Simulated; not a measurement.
# Tb4Cu4H4, PBE +U: a self-consistent calculation at fixed positions

Program: an electronic-structure code (development build), plane waves with its own PAW datasets. The cell is a known structure type with other elements put in, at an estimated volume. It was generated, and needn't be a real material.

## Input

Lengths are in Å, energies in eV and positions fractional. Keys for the starting density, mixing and convergence are left out.

```yaml
crystal:
  lattice:
    - [0.0, 6.95710061, 0.0]
    - [-2.00834449, 3.4785503, 6.95383198]
    - [2.00834449, 3.4785503, 6.95383198]
  atoms:
    - { symbol: Tb, position: [0.0, 0.0, 0.0], spin: 6.0 }
    - { symbol: Tb, position: [0.5, 0.5, 0.5], spin: 6.0 }
    - { symbol: Tb, position: [0.25, 0.75, 0.75], spin: 6.0 }
    - { symbol: Tb, position: [0.75, 0.25, 0.25], spin: 6.0 }
    - { symbol: Cu, position: [0.20835, 0.12505, 0.12495], spin: 1.0 }
    - { symbol: Cu, position: [0.70835, 0.62505, 0.62495], spin: 1.0 }
    - { symbol: Cu, position: [0.29165, 0.37505, 0.37495], spin: 1.0 }
    - { symbol: Cu, position: [0.79165, 0.87505, 0.87495], spin: 1.0 }
    - { symbol: H, position: [0.45835, 0.87505, 0.87495] }
    - { symbol: H, position: [0.95835, 0.37505, 0.37495] }
    - { symbol: H, position: [0.04165, 0.62505, 0.62495] }
    - { symbol: H, position: [0.54165, 0.12505, 0.12495] }
kpoints:
  mp_grid: { grid: [3, 5, 5], shift: [0.0, 0.0, 0.0] }
magnetization:
  spin_polarized: true
scf:
  occupations: { method: fermi_dirac }
hamiltonian:
  pseudopotentials: { kind: paw }
  xc: pbe
  hubbard:
    projectors: all-electron-ortho-atomic
    sites:
      - { species: Cu, l: d, u: 3.46, j: 0.73 }
      - { species: Tb, l: f, u: 6.2, j: 0.58 }
basis:
  ecutwfc: 420
```

## Result

- Free energy: -66334.9513 eV per cell, -5527.9126 eV per atom (its zero depends on the PAW datasets)
- Energy extrapolated to zero smearing: -66334.8315 eV per cell
- Valence electrons: 156
- k-points at the start of the run: 24
- Spin: collinear
- Total spin moment of the cell: about 26.3 μB

Electrons near each atom are the smooth valence density's integral over a sphere (radii in Å: Tb 1.40, Cu 1.40, H 0.66). The spheres may overlap, only waves up to 11 Å⁻¹ are summed, and the values aren't ionic charges. The spin moments are the program's own, from other spheres that don't overlap.

| Atom | Electrons | Spin moment, μB |
|---|---|---|
| Tb 1 | 16.65 | 6.19 |
| Tb 2 | 16.65 | 6.19 |
| Tb 3 | 16.65 | 6.20 |
| Tb 4 | 16.65 | 6.20 |
| Cu 5 | 18.53 | 0.03 |
| Cu 6 | 18.53 | 0.03 |
| Cu 7 | 18.53 | 0.03 |
| Cu 8 | 18.53 | 0.03 |
| H 9 | 0.51 | -0.01 |
| H 10 | 0.51 | -0.01 |
| H 11 | 0.51 | -0.01 |
| H 12 | 0.51 | -0.01 |

Long-wave Fourier components of the smooth valence density, as its integral over the cell times exp(-iG·r), in electrons:

| h k l | d, Å | Re | Im |
|---|---|---|---|
| 1 1 0 | 3.479 | 18.4 | 0.01 |
| 1 0 1 | 3.479 | 18.4 | -0.01 |
| 2 1 1 | 3.479 | 18.4 | 0.00 |
| 0 2 2 | 3.477 | -14.1 | 0.00 |
| 1 0 -1 | 3.111 | 49.0 | -0.02 |
| 1 2 1 | 3.111 | -49.0 | 0.02 |
| 1 1 2 | 3.111 | -49.0 | -0.02 |
| 1 -1 0 | 3.111 | 49.0 | 0.02 |
| 2 0 0 | 3.111 | -49.0 | 0.00 |
| 2 2 2 | 3.111 | 49.0 | 0.00 |
| 1 3 2 | 2.459 | 65.7 | -0.01 |
| 1 -1 -2 | 2.459 | 65.7 | -0.01 |
| 1 2 3 | 2.459 | 65.7 | 0.01 |
| 1 -2 -1 | 2.459 | 65.7 | 0.01 |

This state isn't known to be the ground state. An open f shell has many self-consistent states, and a run often ends in a higher one.
